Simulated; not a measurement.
# La2Pd2AlP, r2SCAN: a self-consistent calculation at fixed positions

Program: an electronic-structure code (development build), plane waves with its own PAW datasets. The cell is a known structure type with other elements put in, at an estimated volume. It was generated, and needn't be a real material.

## Input

Lengths are in Å, energies in eV and positions fractional. Keys for the starting density, mixing and convergence are left out.

```yaml
crystal:
  lattice:
    - [-2.19230351, 3.20459454, 4.76332456]
    - [4.38460603, 0.0, 0.0]
    - [2.19230351, 3.20459454, -4.76332456]
  atoms:
    - { symbol: La, position: [0.18923, 0.68923, 0.81077] }
    - { symbol: La, position: [0.81077, 0.31077, 0.18923] }
    - { symbol: Pd, position: [0.29332, 0.0, 0.29332] }
    - { symbol: Pd, position: [0.70668, 0.0, 0.70668] }
    - { symbol: Al, position: [0.5, 0.5, 0.5] }
    - { symbol: P, position: [0.0, 0.0, 0.0] }
kpoints:
  mp_grid: { grid: [4, 5, 4], shift: [0.0, 0.0, 0.0] }
magnetization:
  spin_polarized: false
scf:
  occupations: { method: fermi_dirac }
  lower_state_search: "off"
hamiltonian:
  pseudopotentials: { kind: paw }
  xc: r2scan
basis:
  ecutwfc: 500
```

## Result

- Free energy: -27802.7742 eV per cell, -4633.7957 eV per atom (its zero depends on the PAW datasets)
- Energy extrapolated to zero smearing: -27802.6836 eV per cell
- Valence electrons: 66
- k-points at the start of the run: 27
- Spin: not polarised

Electrons near each atom are the smooth valence density's integral over a sphere (radii in Å: La 1.40, Pd 1.40, Al 1.40, P 1.39). The spheres may overlap, only waves up to 11 Å⁻¹ are summed, and the values aren't ionic charges.

| Atom | Electrons |
|---|---|
| La 1 | 8.23 |
| La 2 | 8.23 |
| Pd 3 | 18.00 |
| Pd 4 | 18.00 |
| Al 5 | 2.16 |
| P 6 | 7.24 |

Long-wave Fourier components of the smooth valence density, as its integral over the cell times exp(-iG·r), in electrons:

| h k l | d, Å | Re | Im |
|---|---|---|---|
| 0 0 1 | 5.318 | -0.82 | 0.00 |
| 1 0 0 | 5.318 | -0.82 | 0.00 |
| 1 0 -1 | 4.763 | 25.1 | 0.00 |
| 0 1 0 | 3.983 | 25.2 | 0.00 |
| 1 -1 -1 | 3.983 | 25.2 | 0.00 |
| 0 1 1 | 3.619 | -14.1 | 0.00 |
| 1 -1 0 | 3.619 | -14.1 | 0.00 |
| 1 0 1 | 3.205 | -9.25 | 0.00 |
| 0 1 -1 | 2.881 | 1.38 | 0.00 |
| 1 1 0 | 2.881 | 1.38 | 0.00 |
| 1 -1 -2 | 2.881 | 1.38 | 0.00 |
| 2 -1 -1 | 2.881 | 1.38 | 0.00 |
| 1 0 -2 | 2.845 | -11.2 | 0.00 |
| 2 0 -1 | 2.845 | -11.2 | 0.00 |

This state isn't known to be the ground state.
